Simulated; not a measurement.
# Ca2Se2O6, r2SCANh: a self-consistent calculation at fixed positions

Program: an electronic-structure code (development build), plane waves with its own PAW datasets. The cell is a known structure type with other elements put in, at an estimated volume. It was generated, and needn't be a real material.

## Input

Lengths are in Å, energies in eV and positions fractional. Keys for the starting density, mixing and convergence are left out.

```yaml
crystal:
  lattice:
    - [6.447818, 0.0, 0.0]
    - [0.0, 5.37292, 0.0]
    - [-1.308799, 0.0, 4.171523]
  atoms:
    - { symbol: Ca, position: [0.7016, 0.25, 0.3473] }
    - { symbol: Ca, position: [0.2984, 0.75, 0.6527] }
    - { symbol: Se, position: [0.1566, 0.25, 0.0639] }
    - { symbol: Se, position: [0.8434, 0.75, 0.9361] }
    - { symbol: O, position: [0.1081, 0.25, 0.6735] }
    - { symbol: O, position: [0.8919, 0.75, 0.3265] }
    - { symbol: O, position: [0.3287, 0.4855, 0.1743] }
    - { symbol: O, position: [0.6713, 0.9855, 0.8257] }
    - { symbol: O, position: [0.6713, 0.5145, 0.8257] }
    - { symbol: O, position: [0.3287, 0.0145, 0.1743] }
kpoints:
  mp_grid: { grid: [2, 2, 3], shift: [0, 0, 0] }
magnetization:
  spin_polarized: false
scf:
  occupations: { method: fermi_dirac }
hamiltonian:
  pseudopotentials: { kind: paw }
  xc: r2scanh
basis:
  ecutwfc: 500
```

## Result

The hybrid ran on the mesh above. Its free energy and density were then corrected to a 3×4×4 mesh, by adding the change that an r2SCAN run showed between the two meshes.

- Free energy: -18013.1574 eV per cell, -1801.3157 eV per atom (its zero depends on the PAW datasets)
- Valence electrons: 88
- k-points at the start of the run: 8
- Spin: not polarised

Electrons near each atom are the smooth valence density's integral over a sphere (radii in Å: Ca 1.40, Se 1.40, O 0.95). The spheres may overlap, only waves up to 11 Å⁻¹ are summed, and the values aren't ionic charges.

| Atom | Electrons |
|---|---|
| Ca 1 | 8.26 |
| Ca 2 | 8.26 |
| Se 3 | 17.45 |
| Se 4 | 17.45 |
| O 5 | 5.85 |
| O 6 | 5.85 |
| O 7 | 5.86 |
| O 8 | 5.86 |
| O 9 | 5.86 |
| O 10 | 5.86 |

Long-wave Fourier components of the smooth valence density, as the integral over the cell of the density times exp(-iG·r), in electrons:

| h k l | d, Å | Re | Im |
|---|---|---|---|
| 1 0 0 | 6.152 | 8.78 | 0.00 |
| 0 0 1 | 4.171 | 19.8 | 0.00 |
| 1 0 -1 | 4.064 | 14.7 | 0.00 |
| 1 1 0 | 4.047 | -15.6 | 0.00 |
| 1 -1 0 | 4.047 | 15.6 | 0.00 |
| 0 1 1 | 3.295 | -11.7 | 0.00 |
| 0 1 -1 | 3.295 | 11.7 | 0.00 |
| 1 1 -1 | 3.241 | -26.6 | 0.00 |
| 1 -1 -1 | 3.241 | 26.6 | 0.00 |
| 2 0 0 | 3.076 | -25.5 | 0.00 |
| 1 0 1 | 3.054 | -1.81 | 0.00 |
| 2 0 -1 | 2.930 | -15.6 | 0.00 |
| 0 2 0 | 2.687 | -21.9 | 0.00 |
| 2 1 0 | 2.670 | -30.8 | 0.00 |

This state isn't known to be the ground state.
